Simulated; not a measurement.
# Hf2Sn4, PBE with spin-orbit coupling: a self-consistent calculation at fixed positions

Program: an electronic-structure code (development build), plane waves with its own PAW datasets. The cell is a known structure type with other elements put in, then strained and with its atoms displaced. It was generated, and needn't be a real material.

## Input

Lengths are in Å, energies in eV and positions fractional. Keys for the starting density, mixing and convergence are left out.

```yaml
crystal:
  lattice:
    - [4.207391, 0.030334, 0.046162]
    - [2.044051, -8.35148, -0.023708]
    - [-0.045731, -0.023574, -4.227204]
  atoms:
    - { symbol: Hf, position: [0.100427, 0.807121, 0.765434] }
    - { symbol: Hf, position: [0.886657, 0.219685, 0.311398] }
    - { symbol: Sn, position: [0.743786, 0.496673, 0.745403] }
    - { symbol: Sn, position: [0.26152, 0.495087, 0.254256] }
    - { symbol: Sn, position: [0.431976, 0.114839, 0.721718] }
    - { symbol: Sn, position: [0.562296, 0.891884, 0.271054] }
kpoints:
  mp_grid: { grid: [5, 2, 4], shift: [0.0, 0.5, 0.5] }
magnetization:
  noncollinear: true
  spin_orbit: true
scf:
  occupations: { method: fermi_dirac }
hamiltonian:
  pseudopotentials: { kind: paw_fr }
  xc: pbe
basis:
  ecutwfc: 420
```

## Result

- Free energy: -55585.7575 eV per cell, -9264.2929 eV per atom (its zero depends on the PAW datasets)
- Energy extrapolated to zero smearing: -55585.7157 eV per cell
- Valence electrons: 108
- k-points at the start of the run: 20
- Spin: spinor wavefunctions, with every site's spin moment under 0.01 μB

Electrons near each atom are the smooth valence density's integral over a sphere (radii in Å: Hf 1.40, Sn 1.40). The spheres may overlap, only waves up to 11 Å⁻¹ are summed, and the values aren't ionic charges.

| Atom | Electrons |
|---|---|
| Hf 1 | 23.75 |
| Hf 2 | 23.85 |
| Sn 3 | 12.31 |
| Sn 4 | 12.30 |
| Sn 5 | 12.43 |
| Sn 6 | 12.39 |

Long-wave Fourier components of the smooth valence density, as its integral over the cell times exp(-iG·r), in electrons:

| h k l | d, Å | Re | Im |
|---|---|---|---|
| 0 1 0 | 8.366 | 7.11 | -2.20 |
| 0 0 1 | 4.226 | -9.63 | 1.33 |
| 0 2 0 | 4.183 | -10.8 | 6.82 |
| 1 0 0 | 4.093 | 12.2 | 1.00 |
| 1 1 0 | 4.066 | 14.7 | -1.40 |
| 0 1 1 | 3.789 | -26.5 | 12.6 |
| 0 1 -1 | 3.756 | 21.5 | 6.32 |
| 1 -1 0 | 3.381 | -21.2 | -2.15 |
| 1 2 0 | 3.336 | -23.1 | 1.81 |
| 0 2 1 | 2.989 | 2.78 | 5.13 |
| 1 0 -1 | 2.976 | -12.0 | -7.26 |
| 1 1 -1 | 2.957 | 6.29 | 2.83 |
| 0 2 -1 | 2.957 | 5.11 | 2.61 |
| 1 0 1 | 2.906 | 9.29 | -2.84 |

This state isn't known to be the ground state.
